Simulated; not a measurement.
# Zn2Cr4S8, PBEsol: a self-consistent calculation at fixed positions

Program: an electronic-structure code (development build), plane waves with its own PAW datasets. The cell is strained, with displaced atoms. It was generated, and needn't be a real material.

## Input

Lengths are in Å, energies in eV and positions fractional. Keys for the starting density, mixing and convergence are left out.

```yaml
crystal:
  lattice:
    - [0.029436, 4.861951, 5.007316]
    - [5.129027, -0.137114, 5.173865]
    - [4.949064, 4.848538, 0.042849]
  atoms:
    - { symbol: Zn, position: [0.110535, 0.138296, 0.119225] }
    - { symbol: Zn, position: [0.868229, 0.869755, 0.888776] }
    - { symbol: Cr, position: [0.504384, 0.490389, 0.507633] }
    - { symbol: Cr, position: [0.990022, 0.493478, 0.494387] }
    - { symbol: Cr, position: [0.506896, 0.506562, 0.988109] }
    - { symbol: Cr, position: [0.509112, 0.994121, 0.500555] }
    - { symbol: S, position: [0.245999, 0.25649, 0.243096] }
    - { symbol: S, position: [0.303088, 0.721028, 0.732858] }
    - { symbol: S, position: [0.265264, 0.267756, 0.732793] }
    - { symbol: S, position: [0.753972, 0.265962, 0.742092] }
    - { symbol: S, position: [0.718766, 0.241717, 0.278213] }
    - { symbol: S, position: [0.731894, 0.728799, 0.748649] }
    - { symbol: S, position: [0.259783, 0.726621, 0.245003] }
    - { symbol: S, position: [0.735593, 0.732199, 0.274104] }
kpoints:
  mp_grid: { grid: [3, 3, 3], shift: [0.0, 0.5, 0.5] }
magnetization:
  spin_polarized: false
scf:
  occupations: { method: fermi_dirac, width: 0.0487 }
  lower_state_search: "off"
hamiltonian:
  pseudopotentials: { kind: paw }
  xc: pbesol
basis:
  ecutwfc: 420
```

## Result

- Free energy: -27043.0067 eV per cell, -1931.6433 eV per atom (its zero depends on the PAW datasets)
- Energy extrapolated to zero smearing: -27042.9015 eV per cell
- Valence electrons: 128
- k-points at the start of the run: 14
- Spin: not polarised

Electrons near each atom are the smooth valence density's integral over a sphere (radii in Å: Zn 1.40, Cr 1.40, S 1.32). The spheres may overlap, only waves up to 11 Å⁻¹ are summed, and the values aren't ionic charges.

| Atom | Electrons |
|---|---|
| Zn 1 | 11.72 |
| Zn 2 | 11.43 |
| Cr 3 | 13.55 |
| Cr 4 | 13.36 |
| Cr 5 | 13.53 |
| Cr 6 | 13.35 |
| S 7 | 5.38 |
| S 8 | 5.45 |
| S 9 | 5.40 |
| S 10 | 5.40 |
| S 11 | 5.44 |
| S 12 | 5.44 |
| S 13 | 5.31 |
| S 14 | 5.47 |

Long-wave Fourier components of the smooth valence density, as its integral over the cell times exp(-iG·r), in electrons:

| h k l | d, Å | Re | Im |
|---|---|---|---|
| 0 1 0 | 5.964 | -14.3 | -0.81 |
| 1 1 1 | 5.748 | 11.7 | 1.43 |
| 1 0 0 | 5.709 | -13.2 | 3.47 |
| 0 0 1 | 5.687 | -11.2 | 0.76 |
| 1 1 0 | 5.065 | -0.60 | -2.40 |
| 0 1 1 | 5.019 | 0.22 | -0.75 |
| 1 0 1 | 4.921 | 1.69 | -5.02 |
| 1 2 1 | 3.640 | -18.4 | 0.28 |
| 0 1 -1 | 3.572 | 18.1 | 3.11 |
| 1 -1 0 | 3.567 | 18.6 | 3.28 |
| 1 0 -1 | 3.494 | 18.6 | 2.08 |
| 2 1 1 | 3.488 | -18.5 | 2.85 |
| 1 1 2 | 3.463 | -17.7 | -0.78 |
| 1 2 0 | 3.108 | -29.9 | 1.66 |

This state isn't known to be the ground state.
